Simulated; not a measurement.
# S8Cr2Re2, r2SCAN: a self-consistent calculation at fixed positions

Program: an electronic-structure code (development build), plane waves with its own PAW datasets. The cell is a known structure type with other elements put in, at an estimated volume. It was generated, and needn't be a real material.

## Input

Lengths are in Å, energies in eV and positions fractional. Keys for the starting density, mixing and convergence are left out.

```yaml
crystal:
  lattice:
    - [5.870065, 3.577372, 0.0]
    - [5.870065, -3.577372, 0.0]
    - [0.201138, 0.0, -5.788648]
  atoms:
    - { symbol: S, position: [0.1249, 0.1249, 0.218] }
    - { symbol: S, position: [0.8751, 0.8751, 0.782] }
    - { symbol: Cr, position: [0.253, 0.253, 0.495] }
    - { symbol: Cr, position: [0.747, 0.747, 0.505] }
    - { symbol: S, position: [0.3786, 0.918, 0.7067] }
    - { symbol: S, position: [0.082, 0.6214, 0.2933] }
    - { symbol: S, position: [0.6214, 0.082, 0.2933] }
    - { symbol: S, position: [0.918, 0.3786, 0.7067] }
    - { symbol: S, position: [0.4104, 0.4104, 0.755] }
    - { symbol: S, position: [0.5896, 0.5896, 0.245] }
    - { symbol: Re, position: [0.7737, 0.2263, 0.0] }
    - { symbol: Re, position: [0.2263, 0.7737, 0.0] }
kpoints:
  mp_grid: { grid: [3, 3, 3], shift: [0.5, 0.5, 0.5] }
magnetization:
  spin_polarized: false
scf:
  occupations: { method: fermi_dirac, width: 0.0283 }
  lower_state_search: "off"
hamiltonian:
  pseudopotentials: { kind: paw }
  xc: r2scan
basis:
  ecutwfc: 500
```

## Result

- Free energy: -35774.4525 eV per cell, -2981.2044 eV per atom (its zero depends on the PAW datasets)
- Energy extrapolated to zero smearing: -35774.4423 eV per cell
- Valence electrons: 106
- k-points at the start of the run: 10
- Spin: not polarised

Electrons near each atom are the smooth valence density's integral over a sphere (radii in Å: S 1.32, Cr 1.40, Re 1.40). The spheres may overlap, only waves up to 11 Å⁻¹ are summed, and the values aren't ionic charges.

| Atom | Electrons |
|---|---|
| S 1 | 5.31 |
| S 2 | 5.31 |
| Cr 3 | 13.42 |
| Cr 4 | 13.42 |
| S 5 | 5.33 |
| S 6 | 5.33 |
| S 7 | 5.33 |
| S 8 | 5.33 |
| S 9 | 5.18 |
| S 10 | 5.18 |
| Re 11 | 13.34 |
| Re 12 | 13.34 |

Long-wave Fourier components of the smooth valence density, as its integral over the cell times exp(-iG·r), in electrons:

| h k l | d, Å | Re | Im |
|---|---|---|---|
| 0 1 0 | 6.109 | 3.36 | 0.00 |
| 1 0 0 | 6.109 | 3.36 | 0.00 |
| 1 1 0 | 5.867 | -1.00 | 0.00 |
| 0 0 1 | 5.789 | -2.57 | 0.00 |
| 0 1 1 | 4.240 | 3.77 | 0.00 |
| 1 0 1 | 4.240 | 3.77 | 0.00 |
| 1 1 1 | 4.194 | 44.3 | 0.00 |
| 0 1 -1 | 4.164 | 4.53 | 0.00 |
| 1 0 -1 | 4.164 | 4.53 | 0.00 |
| 1 1 -1 | 4.051 | 43.8 | 0.00 |
| 1 -1 0 | 3.577 | 2.78 | 0.00 |
| 1 2 0 | 3.432 | -1.27 | 0.00 |
| 2 1 0 | 3.432 | -1.27 | 0.00 |
| 0 2 0 | 3.054 | -29.4 | 0.00 |

This state isn't known to be the ground state.
